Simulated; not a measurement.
# Zr2Te2, PBE: a self-consistent calculation at fixed positions

Program: an electronic-structure code (development build), plane waves with its own PAW datasets. The cell is strained, with displaced atoms. It was generated, and needn't be a real material.

## Input

Lengths are in Å, energies in eV and positions fractional. Keys for the starting density, mixing and convergence are left out.

```yaml
crystal:
  lattice:
    - [5.726454, 3.259973, -0.00603]
    - [-1.99352, 3.40668, 0.004166]
    - [-0.005232, 0.001917, 3.909345]
  atoms:
    - { symbol: Zr, position: [0.015831, 0.937188, 0.008584] }
    - { symbol: Zr, position: [0.533194, 0.516131, 0.001794] }
    - { symbol: Te, position: [0.133494, 0.544075, 0.531835] }
    - { symbol: Te, position: [0.702655, 0.970117, 0.492452] }
kpoints:
  mp_grid: { grid: [3, 5, 5], shift: [0.0, 0.0, 0.0] }
magnetization:
  spin_polarized: false
scf:
  occupations: { method: fermi_dirac }
  lower_state_search: "off"
hamiltonian:
  pseudopotentials: { kind: paw }
  xc: pbe
basis:
  ecutwfc: 420
```

## Result

- Free energy: -22329.5969 eV per cell, -5582.3992 eV per atom (its zero depends on the PAW datasets)
- Energy extrapolated to zero smearing: -22329.5752 eV per cell
- Valence electrons: 56
- k-points at the start of the run: 38
- Spin: not polarised

Electrons near each atom are the smooth valence density's integral over a sphere (radii in Å: Zr 1.40, Te 1.40). The spheres may overlap, only waves up to 11 Å⁻¹ are summed, and the values aren't ionic charges.

| Atom | Electrons |
|---|---|
| Zr 1 | 10.22 |
| Zr 2 | 9.88 |
| Te 3 | 14.36 |
| Te 4 | 14.33 |

Long-wave Fourier components of the smooth valence density, as the integral over the cell of the density times exp(-iG·r), in electrons:

| h k l | d, Å | Re | Im |
|---|---|---|---|
| 1 0 0 | 6.589 | 5.46 | 4.06 |
| 0 1 0 | 3.947 | -0.24 | 9.12 |
| 0 0 1 | 3.909 | -7.24 | 1.24 |
| 1 -1 0 | 3.404 | 2.58 | 11.8 |
| 1 1 0 | 3.368 | 3.29 | 18.2 |
| 1 0 -1 | 3.365 | -5.56 | -2.80 |
| 1 0 1 | 3.359 | -1.56 | -0.33 |
| 2 0 0 | 3.294 | 2.83 | -19.6 |
| 0 1 1 | 2.780 | -0.97 | -3.58 |
| 0 1 -1 | 2.775 | -0.41 | 1.00 |
| 1 -1 -1 | 2.571 | 17.1 | -13.5 |
| 1 -1 1 | 2.564 | 15.9 | -16.6 |
| 1 1 1 | 2.553 | 15.2 | -15.1 |
| 1 1 -1 | 2.551 | 17.3 | -13.4 |

This state isn't known to be the ground state.
